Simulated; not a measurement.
# O8Ti4, PBEsol: a self-consistent calculation at fixed positions

Program: an electronic-structure code (development build), plane waves with its own PAW datasets. The cell is strained, with displaced atoms. It was generated, and needn't be a real material.

## Input

Lengths are in Å, energies in eV and positions fractional. Keys for the starting density, mixing and convergence are left out.

```yaml
crystal:
  lattice:
    - [0.041451, 7.598915, 0.009331]
    - [3.797425, 0.020725, 0.001218]
    - [1.886827, -1.895199, -4.727891]
  atoms:
    - { symbol: O, position: [0.038023, 0.184487, 0.650892] }
    - { symbol: O, position: [0.536808, 0.149658, 0.664904] }
    - { symbol: O, position: [0.654096, 0.438376, 0.160925] }
    - { symbol: O, position: [0.173622, 0.410865, 0.172618] }
    - { symbol: O, position: [0.466102, 0.811129, 0.344948] }
    - { symbol: O, position: [0.958861, 0.826529, 0.322063] }
    - { symbol: O, position: [0.834169, 0.58789, 0.825864] }
    - { symbol: O, position: [0.330384, 0.590523, 0.836093] }
    - { symbol: Ti, position: [0.431366, 0.366413, 0.260311] }
    - { symbol: Ti, position: [0.934809, 0.37429, 0.242135] }
    - { symbol: Ti, position: [0.069896, 0.595872, 0.754636] }
    - { symbol: Ti, position: [0.560847, 0.598534, 0.756716] }
kpoints:
  mp_grid: { grid: [3, 5, 4], shift: [0.5, 0.0, 0.5] }
magnetization:
  spin_polarized: false
scf:
  occupations: { method: fermi_dirac, width: 0.017 }
  lower_state_search: "off"
hamiltonian:
  pseudopotentials: { kind: paw }
  xc: pbesol
basis:
  ecutwfc: 420
```

## Result

- Free energy: -14399.1074 eV per cell, -1199.9256 eV per atom (its zero depends on the PAW datasets)
- Energy extrapolated to zero smearing: -14399.1074 eV per cell
- Valence electrons: 96
- k-points at the start of the run: 30
- Spin: not polarised

Electrons near each atom are the smooth valence density's integral over a sphere (radii in Å: O 0.95, Ti 1.40). The spheres may overlap, only waves up to 11 Å⁻¹ are summed, and the values aren't ionic charges.

| Atom | Electrons |
|---|---|
| O 1 | 5.76 |
| O 2 | 5.76 |
| O 3 | 5.74 |
| O 4 | 5.77 |
| O 5 | 5.76 |
| O 6 | 5.73 |
| O 7 | 5.73 |
| O 8 | 5.77 |
| Ti 9 | 12.28 |
| Ti 10 | 11.96 |
| Ti 11 | 12.09 |
| Ti 12 | 12.08 |

Long-wave Fourier components of the smooth valence density, as its integral over the cell times exp(-iG·r), in electrons:

| h k l | d, Å | Re | Im |
|---|---|---|---|
| 1 0 0 | 7.044 | -0.72 | -0.96 |
| 1 0 -1 | 4.856 | 0.58 | 0.76 |
| 0 0 1 | 4.726 | -0.14 | -0.21 |
| 2 0 -1 | 3.528 | -29.8 | -0.08 |
| 0 1 0 | 3.524 | -32.0 | -1.23 |
| 0 1 1 | 3.523 | -27.7 | -0.39 |
| 2 0 0 | 3.522 | 29.3 | 0.07 |
| 1 0 1 | 3.382 | 0.49 | 0.13 |
| 1 1 0 | 3.358 | -1.21 | -0.17 |
| 1 -1 -1 | 3.329 | 0.83 | 1.95 |
| 1 1 1 | 2.998 | 0.92 | -0.23 |
| 1 -1 0 | 2.979 | 0.76 | 1.48 |
| 2 1 0 | 2.701 | -0.70 | -0.02 |
| 2 -1 -1 | 2.671 | 3.53 | -0.40 |

This state isn't known to be the ground state.
